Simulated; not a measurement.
# Pu2O4, PBE +U: a self-consistent calculation at fixed positions

Program: an electronic-structure code (development build), plane waves with its own PAW datasets. The cell is a known structure type with other elements put in, at an estimated volume. It was generated, and needn't be a real material.

## Input

Lengths are in Å, energies in eV and positions fractional. Keys for the starting density, mixing and convergence are left out.

```yaml
crystal:
  lattice:
    - [2.71717608, 2.71717608, 0.0]
    - [-2.71717608, 2.71717608, 0.0]
    - [0.0, 0.0, 5.43435217]
  atoms:
    - { symbol: Pu, position: [0.0, 0.0, 0.0], spin: 4.0 }
    - { symbol: Pu, position: [0.5, 0.5, 0.5], spin: 4.0 }
    - { symbol: O, position: [0.5, 0.0, 0.25] }
    - { symbol: O, position: [0.0, 0.5, 0.75] }
    - { symbol: O, position: [0.5, 0.0, 0.75] }
    - { symbol: O, position: [0.0, 0.5, 0.25] }
kpoints:
  mp_grid: { grid: [5, 5, 4], shift: [0.5, 0.5, 0.0] }
magnetization:
  spin_polarized: true
scf:
  occupations: { method: fermi_dirac }
hamiltonian:
  pseudopotentials: { kind: paw }
  xc: pbe
  hubbard:
    projectors: all-electron-ortho-atomic
    sites: [{ species: Pu, l: f, u_eff: 5.89 }]
basis:
  ecutwfc: 420
```

## Result

- Free energy: -32417.6479 eV per cell, -5402.9413 eV per atom (its zero depends on the PAW datasets)
- Energy extrapolated to zero smearing: -32417.6478 eV per cell
- Valence electrons: 56
- k-points at the start of the run: 51 (the crystal's symmetry wasn't imposed)
- Spin: collinear
- Total spin moment of the cell: about 8.0 μB

Electrons near each atom are the smooth valence density's integral over a sphere (radii in Å: Pu 1.40, O 0.95). The spheres may overlap, only waves up to 11 Å⁻¹ are summed, and the values aren't ionic charges. The spin moments are the program's own, from other spheres that don't overlap.

| Atom | Electrons | Spin moment, μB |
|---|---|---|
| Pu 1 | 13.12 | 3.70 |
| Pu 2 | 13.12 | 3.70 |
| O 3 | 5.74 | -0.05 |
| O 4 | 5.74 | -0.05 |
| O 5 | 5.74 | -0.05 |
| O 6 | 5.74 | -0.05 |

Long-wave Fourier components of the smooth valence density, as the integral over the cell of the density times exp(-iG·r), in electrons:

| h k l | d, Å | Re | Im |
|---|---|---|---|
| 0 1 1 | 3.138 | 15.5 | 0.00 |
| 0 1 -1 | 3.138 | 15.5 | 0.00 |
| 1 0 1 | 3.138 | 15.5 | 0.00 |
| 1 0 -1 | 3.138 | 15.5 | 0.00 |
| 0 0 2 | 2.717 | -4.34 | 0.00 |
| 1 1 0 | 2.717 | -4.35 | 0.00 |
| 1 -1 0 | 2.717 | -4.35 | 0.00 |
| 1 1 2 | 1.921 | 17.6 | 0.00 |
| 1 1 -2 | 1.921 | 17.6 | 0.00 |
| 1 -1 2 | 1.921 | 17.6 | 0.00 |
| 1 -1 -2 | 1.921 | 17.6 | 0.00 |
| 0 2 0 | 1.921 | 17.5 | 0.00 |
| 2 0 0 | 1.921 | 17.5 | 0.00 |
| 1 2 0 | 1.718 | -0.06 | 0.00 |

This state isn't known to be the ground state. An open f shell has many self-consistent states, and a run often ends in a higher one.
